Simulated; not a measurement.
# O4K2F2S2, r2SCAN: a self-consistent calculation at fixed positions

Program: an electronic-structure code (development build), plane waves with its own PAW datasets. The cell is disordered. It was generated, and needn't be a real material.

## Input

Lengths are in Å, energies in eV and positions fractional. Keys for the starting density, mixing and convergence are left out.

```yaml
crystal:
  lattice:
    - [5.840509, -1.364334, -0.201412]
    - [-1.01751, 5.622788, -0.737763]
    - [-0.34828, 0.982915, 5.537801]
  atoms:
    - { symbol: O, position: [0.105487, 0.115035, 0.44278] }
    - { symbol: O, position: [0.952026, 0.297881, 0.603398] }
    - { symbol: O, position: [0.807269, 0.36103, 0.953753] }
    - { symbol: O, position: [0.767665, 0.226824, 0.282476] }
    - { symbol: K, position: [0.795466, 0.855145, 0.973723] }
    - { symbol: K, position: [0.305698, 0.739427, 0.389627] }
    - { symbol: F, position: [0.468433, 0.265096, 0.295009] }
    - { symbol: F, position: [0.79792, 0.530556, 0.426224] }
    - { symbol: S, position: [0.50848, 0.357236, 0.670506] }
    - { symbol: S, position: [0.229891, 0.387397, 0.948755] }
kpoints:
  mp_grid: { grid: [4, 4, 3], shift: [0.0, 0.5, 0.5] }
magnetization:
  spin_polarized: false
scf:
  occupations: { method: fermi_dirac }
  lower_state_search: "off"
hamiltonian:
  pseudopotentials: { kind: paw }
  xc: r2scan
basis:
  ecutwfc: 500
```

## Result

- Free energy: -8771.3502 eV per cell, -877.1350 eV per atom (its zero depends on the PAW datasets)
- Energy extrapolated to zero smearing: -8771.2391 eV per cell
- Valence electrons: 68
- k-points at the start of the run: 24
- Spin: not polarised

Electrons near each atom are the smooth valence density's integral over a sphere (radii in Å: O 0.95, K 1.40, F 0.96, S 1.32). The spheres may overlap, only waves up to 11 Å⁻¹ are summed, and the values aren't ionic charges.

| Atom | Electrons |
|---|---|
| O 1 | 5.24 |
| O 2 | 5.21 |
| O 3 | 5.28 |
| O 4 | 5.19 |
| K 5 | 7.82 |
| K 6 | 7.81 |
| F 7 | 6.58 |
| F 8 | 6.61 |
| S 9 | 4.85 |
| S 10 | 4.91 |

Long-wave Fourier components of the smooth valence density, as its integral over the cell times exp(-iG·r), in electrons:

| h k l | d, Å | Re | Im |
|---|---|---|---|
| 0 0 1 | 5.585 | -9.25 | -9.56 |
| 1 0 0 | 5.487 | 3.34 | 9.55 |
| 0 1 0 | 5.307 | -9.55 | -17.2 |
| 1 -1 0 | 4.867 | -1.62 | -2.79 |
| 1 0 -1 | 4.175 | 0.46 | 2.38 |
| 1 -1 -1 | 3.889 | 11.0 | 0.81 |
| 0 1 1 | 3.855 | 1.39 | 1.35 |
| 0 1 -1 | 3.840 | 3.40 | 6.23 |
| 1 0 1 | 3.697 | -1.30 | 12.0 |
| 1 -1 1 | 3.483 | -1.69 | 10.5 |
| 1 1 0 | 3.240 | 5.91 | -5.22 |
| 2 -1 0 | 2.945 | 4.92 | 3.97 |
| 1 1 -1 | 2.891 | -7.50 | 16.4 |
| 1 -2 0 | 2.860 | 11.5 | 4.28 |

This state isn't known to be the ground state.
